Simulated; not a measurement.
# Ga2Ni4Hf2, PBE: a self-consistent calculation at fixed positions

Program: an electronic-structure code (development build), plane waves with its own PAW datasets. The cell is strained, with displaced atoms. It was generated, and needn't be a real material.

## Input

Lengths are in Å, energies in eV and positions fractional. Keys for the starting density, mixing and convergence are left out.

```yaml
crystal:
  lattice:
    - [-2.983347, 0.018969, 2.975702]
    - [2.988622, -0.00409, 2.980977]
    - [-0.023059, 5.932899, 0.014879]
  atoms:
    - { symbol: Ga, position: [0.973445, 0.027289, 0.015745] }
    - { symbol: Ga, position: [0.519602, 0.507941, 0.515258] }
    - { symbol: Ni, position: [0.022034, 0.509062, 0.242331] }
    - { symbol: Ni, position: [0.516293, 0.00497, 0.758888] }
    - { symbol: Ni, position: [0.001392, 0.515672, 0.747813] }
    - { symbol: Ni, position: [0.502407, 0.010092, 0.245806] }
    - { symbol: Hf, position: [0.962193, 0.011318, 0.517113] }
    - { symbol: Hf, position: [0.522429, 0.506027, 0.991006] }
kpoints:
  mp_grid: { grid: [4, 4, 3], shift: [0.0, 0.0, 0.5] }
magnetization:
  spin_polarized: false
scf:
  occupations: { method: gaussian, width: 0.2369 }
  lower_state_search: "off"
hamiltonian:
  pseudopotentials: { kind: paw }
  xc: pbe
basis:
  ecutwfc: 420
```

## Result

- Free energy: -62371.0782 eV per cell, -7796.3848 eV per atom (its zero depends on the PAW datasets)
- Energy extrapolated to zero smearing: -62371.0205 eV per cell
- Valence electrons: 150
- k-points at the start of the run: 26
- Spin: not polarised

Electrons near each atom are the smooth valence density's integral over a sphere (radii in Å: Ga 1.40, Ni 1.38, Hf 1.40). The spheres may overlap, only waves up to 11 Å⁻¹ are summed, and the values aren't ionic charges.

| Atom | Electrons |
|---|---|
| Ga 1 | 12.56 |
| Ga 2 | 12.54 |
| Ni 3 | 17.98 |
| Ni 4 | 18.22 |
| Ni 5 | 18.17 |
| Ni 6 | 18.02 |
| Hf 7 | 24.33 |
| Hf 8 | 24.43 |

Long-wave Fourier components of the smooth valence density, as the integral over the cell of the density times exp(-iG·r), in electrons:

| h k l | d, Å | Re | Im |
|---|---|---|---|
| 0 0 1 | 5.933 | 2.04 | 3.74 |
| 0 1 0 | 4.221 | -0.13 | -1.04 |
| 1 0 0 | 4.213 | -0.52 | 10.5 |
| 1 0 1 | 3.450 | -22.2 | -2.09 |
| 0 1 -1 | 3.442 | -16.5 | 0.77 |
| 0 1 1 | 3.436 | -18.8 | -1.02 |
| 1 0 -1 | 3.421 | -14.6 | -0.64 |
| 1 -1 0 | 2.986 | -2.93 | 6.07 |
| 1 1 0 | 2.978 | -1.79 | 5.19 |
| 0 0 2 | 2.966 | -2.33 | -6.16 |
| 1 -1 1 | 2.675 | -0.64 | -0.37 |
| 1 1 1 | 2.667 | -0.88 | -1.39 |
| 1 -1 -1 | 2.659 | -1.79 | -5.52 |
| 1 1 -1 | 2.656 | -1.74 | -6.27 |

This state isn't known to be the ground state. Spin polarisation was switched off, and a magnetic state may lie much lower.
